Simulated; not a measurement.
# SH4, a composed functional: a self-consistent calculation at fixed positions

Program: an electronic-structure code (development build), plane waves with its own PAW datasets. The system is an isolated atom, molecule or cluster in a periodic box.

## Input

Lengths are in Å, energies in eV and positions fractional. Keys for the starting density, mixing and convergence are left out.

```yaml
crystal:
  lattice:
    - [13.135526, 0.0, 0.0]
    - [0.0, 13.135526, 0.0]
    - [0.0, 0.0, 13.135526]
  atoms:
    - { symbol: S, position: [0.5, 0.5, 0.5] }
    - { symbol: H, position: [0.605762356, 0.5, 0.5] }
    - { symbol: H, position: [0.5, 0.605762356, 0.5] }
    - { symbol: H, position: [0.394237644, 0.5, 0.5] }
    - { symbol: H, position: [0.5, 0.394237644, 0.5] }
kpoints:
  mp_grid: { grid: [1, 1, 1], shift: [0.0, 0.0, 0.0] }
magnetization:
  spin_polarized: false
scf:
  occupations: { method: fermi_dirac }
  lower_state_search: "off"
hamiltonian:
  pseudopotentials: { kind: paw }
  xc: { exchange: r2scan, correlation: pbesol }
basis:
  ecutwfc: 500
```

## Result

- Free energy: -970.6612 eV per cell, -194.1322 eV per atom (its zero depends on the PAW datasets)
- Energy extrapolated to zero smearing: -970.6612 eV per cell
- Valence electrons: 10
- k-points at the start of the run: 1
- Spin: not polarised

Electrons near each atom are the smooth valence density's integral over a sphere (radii in Å: S 1.32, H 0.66). The spheres may overlap, only waves up to 11 Å⁻¹ are summed, and the values aren't ionic charges.

| Atom | Electrons |
|---|---|
| S 1 | 6.21 |
| H 2 | 0.77 |
| H 3 | 0.77 |
| H 4 | 0.77 |
| H 5 | 0.77 |

Long-wave Fourier components of the smooth valence density, as its integral over the cell times exp(-iG·r), in electrons:

| h k l | d, Å | Re | Im |
|---|---|---|---|
| 0 0 1 | 13.136 | -9.61 | 0.00 |
| 0 1 0 | 13.136 | -9.25 | 0.00 |
| 1 0 0 | 13.136 | -9.25 | 0.00 |
| 0 1 1 | 9.288 | 8.89 | 0.00 |
| 0 1 -1 | 9.288 | 8.89 | 0.00 |
| 1 0 1 | 9.288 | 8.89 | 0.00 |
| 1 0 -1 | 9.288 | 8.89 | 0.00 |
| 1 1 0 | 9.288 | 8.54 | 0.00 |
| 1 -1 0 | 9.288 | 8.54 | 0.00 |
| 1 1 1 | 7.584 | -8.20 | 0.00 |
| 1 1 -1 | 7.584 | -8.20 | 0.00 |
| 1 -1 1 | 7.584 | -8.20 | 0.00 |
| 1 -1 -1 | 7.584 | -8.20 | 0.00 |
| 0 0 2 | 6.568 | 8.56 | 0.00 |

This state isn't known to be the ground state.
